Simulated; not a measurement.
# Ge6Er2MnF3K, r2SCAN: a self-consistent calculation at fixed positions

Program: an electronic-structure code (development build), plane waves with its own PAW datasets. The cell is a stack of two films. It was generated, and needn't be a real material.

## Input

Lengths are in Å, energies in eV and positions fractional. Keys for the starting density, mixing and convergence are left out.

```yaml
crystal:
  lattice:
    - [4.233351, 0.131347, 0.022324]
    - [0.131347, 4.367185, 0.045294]
    - [0.069924, 0.141869, 12.978679]
  atoms:
    - { symbol: Ge, position: [0.538151, 0.399019, 0.072662] }
    - { symbol: Ge, position: [0.487368, 0.424212, 0.404077] }
    - { symbol: Ge, position: [0.519579, 0.880995, 0.234035] }
    - { symbol: Ge, position: [0.530839, 0.908119, 0.572166] }
    - { symbol: Ge, position: [0.032166, 0.895303, 0.098206] }
    - { symbol: Ge, position: [0.987005, 0.876927, 0.396079] }
    - { symbol: Er, position: [0.042277, 0.377675, 0.231282] }
    - { symbol: Er, position: [0.047055, 0.344771, 0.549943] }
    - { symbol: Mn, position: [0.699653, 0.237647, 0.752875] }
    - { symbol: F, position: [0.605653, 0.247417, 0.916017] }
    - { symbol: F, position: [0.156599, 0.235565, 0.753389] }
    - { symbol: F, position: [0.651344, 0.738929, 0.760493] }
    - { symbol: K, position: [0.096571, 0.698327, 0.916682] }
kpoints:
  mp_grid: { grid: [4, 4, 2], shift: [0.5, 0.0, 0.5] }
magnetization:
  spin_polarized: false
scf:
  occupations: { method: fermi_dirac }
  lower_state_search: standard
hamiltonian:
  pseudopotentials: { kind: paw }
  xc: r2scan
basis:
  ecutwfc: 500
```

## Result

- Free energy: -57887.1441 eV per cell, -4452.8572 eV per atom (its zero depends on the PAW datasets)
- Energy extrapolated to zero smearing: -57886.7233 eV per cell
- Valence electrons: 173
- k-points at the start of the run: 16
- Spin: not polarised

Electrons near each atom are the smooth valence density's integral over a sphere (radii in Å: Ge 1.40, Er 1.40, Mn 1.40, F 0.96, K 1.40). The spheres may overlap, only waves up to 11 Å⁻¹ are summed, and the values aren't ionic charges.

| Atom | Electrons |
|---|---|
| Ge 1 | 12.75 |
| Ge 2 | 12.90 |
| Ge 3 | 12.92 |
| Ge 4 | 12.79 |
| Ge 5 | 12.99 |
| Ge 6 | 12.83 |
| Er 7 | 20.17 |
| Er 8 | 20.09 |
| Mn 9 | 14.22 |
| F 10 | 6.71 |
| F 11 | 6.73 |
| F 12 | 6.70 |
| K 13 | 7.95 |

Long-wave Fourier components of the smooth valence density, as its integral over the cell times exp(-iG·r), in electrons:

| h k l | d, Å | Re | Im |
|---|---|---|---|
| 0 0 1 | 12.976 | -13.1 | -15.9 |
| 0 0 2 | 6.488 | -7.79 | -12.6 |
| 0 1 0 | 4.360 | -7.46 | -22.0 |
| 0 0 3 | 4.325 | -18.6 | -3.03 |
| 1 0 0 | 4.227 | 7.61 | 5.96 |
| 0 1 1 | 4.159 | 11.8 | 10.1 |
| 0 1 -1 | 4.107 | -13.0 | 0.07 |
| 1 0 1 | 4.031 | -19.1 | -7.39 |
| 1 0 -1 | 4.008 | 8.81 | 14.4 |
| 0 1 2 | 3.654 | -9.63 | 1.51 |
| 0 1 -2 | 3.585 | 1.73 | 11.0 |
| 1 0 2 | 3.558 | -1.75 | -13.5 |
| 1 0 -2 | 3.526 | 4.20 | -5.34 |
| 0 0 4 | 3.244 | 14.9 | -10.9 |

This state isn't known to be the ground state.
